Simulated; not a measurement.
# Sn2Na4Mg2, r2SCAN: a self-consistent calculation at fixed positions

Program: an electronic-structure code (development build), plane waves with its own PAW datasets. The cell is a crystal's, with a point defect. It was generated, and needn't be a real material.

## Input

Lengths are in Å, energies in eV and positions fractional. Keys for the starting density, mixing and convergence are left out.

```yaml
crystal:
  lattice:
    - [5.021223, -0.061689, -0.038441]
    - [-2.564036, 4.45265, -0.019419]
    - [-0.076865, -0.089215, 10.331582]
  atoms:
    - { symbol: Sn, position: [0.35112, 0.63984, 0.583068] }
    - { symbol: Na, position: [0.668663, 0.324742, 0.061577] }
    - { symbol: Na, position: [0.315214, 0.664367, 0.91552] }
    - { symbol: Na, position: [0.668288, 0.346801, 0.414842] }
    - { symbol: Mg, position: [0.992772, 0.013788, 0.239853] }
    - { symbol: Mg, position: [0.021344, 0.00883, 0.772359] }
    - { symbol: Sn, position: [0.30933, 0.669288, 0.260183] }
    - { symbol: Na, position: [0.666524, 0.339819, 0.744539] }
kpoints:
  mp_grid: { grid: [4, 4, 2], shift: [0.0, 0.5, 0.5] }
magnetization:
  spin_polarized: false
scf:
  occupations: { method: cold, width: 0.0428 }
  lower_state_search: "off"
hamiltonian:
  pseudopotentials: { kind: paw }
  xc: r2scan
basis:
  ecutwfc: 500
```

## Result

- Free energy: -21884.4955 eV per cell, -2735.5619 eV per atom (its zero depends on the PAW datasets)
- Energy extrapolated to zero smearing: -21884.4949 eV per cell
- Valence electrons: 84
- k-points at the start of the run: 16
- Spin: not polarised

Electrons near each atom are the smooth valence density's integral over a sphere (radii in Å: Sn 1.40, Na 1.40, Mg 1.40). The spheres may overlap, only waves up to 11 Å⁻¹ are summed, and the values aren't ionic charges.

| Atom | Electrons |
|---|---|
| Sn 1 | 12.10 |
| Na 2 | 8.23 |
| Na 3 | 8.28 |
| Na 4 | 8.24 |
| Mg 5 | 8.80 |
| Mg 6 | 8.76 |
| Sn 7 | 12.26 |
| Na 8 | 8.37 |

Long-wave Fourier components of the smooth valence density, as the integral over the cell of the density times exp(-iG·r), in electrons:

| h k l | d, Å | Re | Im |
|---|---|---|---|
| 0 0 1 | 10.329 | -2.71 | -1.34 |
| 0 0 2 | 5.165 | -17.0 | 0.56 |
| 0 1 0 | 4.420 | -11.3 | 3.54 |
| 1 -1 0 | 4.412 | -8.46 | 5.33 |
| 1 0 0 | 4.320 | -7.98 | -6.34 |
| 0 1 -1 | 4.090 | 2.75 | -1.91 |
| 1 -1 -1 | 4.064 | -2.89 | -6.49 |
| 1 -1 1 | 4.050 | 1.93 | -0.72 |
| 0 1 1 | 4.038 | 7.14 | -3.37 |
| 1 0 -1 | 4.017 | 5.65 | 3.24 |
| 1 0 1 | 3.955 | 3.19 | 0.46 |
| 0 0 3 | 3.443 | 0.78 | 5.42 |
| 0 1 -2 | 3.388 | -15.1 | -3.12 |
| 1 -1 -2 | 3.362 | -15.6 | -0.18 |

This state isn't known to be the ground state.
